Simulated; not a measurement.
# Th4Ag8, r2SCAN: a self-consistent calculation at fixed positions

Program: an electronic-structure code (development build), plane waves with its own PAW datasets. The cell is strained, with displaced atoms. It was generated, and needn't be a real material.

## Input

Lengths are in Å, energies in eV and positions fractional. Keys for the starting density, mixing and convergence are left out.

```yaml
crystal:
  lattice:
    - [7.193179, 4.196719, -0.004431]
    - [-2.379619, 4.165356, -0.021388]
    - [0.011758, -0.027462, 6.640703]
  atoms:
    - { symbol: Th, position: [0.998868, 0.001557, 0.991417] }
    - { symbol: Th, position: [0.006353, 0.011855, 0.492453] }
    - { symbol: Th, position: [0.501711, 0.486903, 0.002994] }
    - { symbol: Th, position: [0.499605, 0.48854, 0.50646] }
    - { symbol: Ag, position: [0.169033, 0.504704, 0.233522] }
    - { symbol: Ag, position: [0.169299, 0.492628, 0.72285] }
    - { symbol: Ag, position: [0.672134, 0.965644, 0.242971] }
    - { symbol: Ag, position: [0.659056, 0.016538, 0.747367] }
    - { symbol: Ag, position: [0.330009, 0.010192, 0.248622] }
    - { symbol: Ag, position: [0.332538, 0.996886, 0.739376] }
    - { symbol: Ag, position: [0.831011, 0.475815, 0.252532] }
    - { symbol: Ag, position: [0.854245, 0.488251, 0.754008] }
kpoints:
  mp_grid: { grid: [2, 4, 3], shift: [0.0, 0.5, 0.0] }
magnetization:
  spin_polarized: false
scf:
  occupations: { method: cold, width: 0.0999 }
  lower_state_search: "off"
hamiltonian:
  pseudopotentials: { kind: paw }
  xc: r2scan
basis:
  ecutwfc: 500
```

## Result

- Free energy: -113811.1558 eV per cell, -9484.2630 eV per atom (its zero depends on the PAW datasets)
- Energy extrapolated to zero smearing: -113811.1563 eV per cell
- Valence electrons: 200
- k-points at the start of the run: 12
- Spin: not polarised

Electrons near each atom are the smooth valence density's integral over a sphere (radii in Å: Th 1.40, Ag 1.40). The spheres may overlap, only waves up to 11 Å⁻¹ are summed, and the values aren't ionic charges.

| Atom | Electrons |
|---|---|
| Th 1 | 8.54 |
| Th 2 | 8.55 |
| Th 3 | 8.53 |
| Th 4 | 8.54 |
| Ag 5 | 18.24 |
| Ag 6 | 18.28 |
| Ag 7 | 18.23 |
| Ag 8 | 18.22 |
| Ag 9 | 18.23 |
| Ag 10 | 18.26 |
| Ag 11 | 18.24 |
| Ag 12 | 18.24 |

Long-wave Fourier components of the smooth valence density, as the integral over the cell of the density times exp(-iG·r), in electrons:

| h k l | d, Å | Re | Im |
|---|---|---|---|
| 1 0 0 | 8.328 | 1.44 | -2.08 |
| 0 0 1 | 6.641 | -1.52 | 0.08 |
| 1 0 -1 | 5.194 | -1.83 | 2.38 |
| 1 0 1 | 5.189 | 1.58 | 3.18 |
| 0 1 0 | 4.797 | -0.21 | -4.60 |
| 1 1 0 | 4.173 | -35.4 | -1.37 |
| 2 0 0 | 4.164 | -33.2 | 0.74 |
| 1 -1 0 | 4.140 | -36.5 | 2.32 |
| 0 1 -1 | 3.905 | -3.03 | 0.43 |
| 0 1 1 | 3.872 | 3.80 | 0.82 |
| 1 1 -1 | 3.546 | 2.83 | 0.59 |
| 2 0 -1 | 3.529 | 1.55 | -6.07 |
| 2 0 1 | 3.526 | -0.16 | 6.61 |
| 1 -1 1 | 3.525 | 1.47 | -5.85 |

This state isn't known to be the ground state.
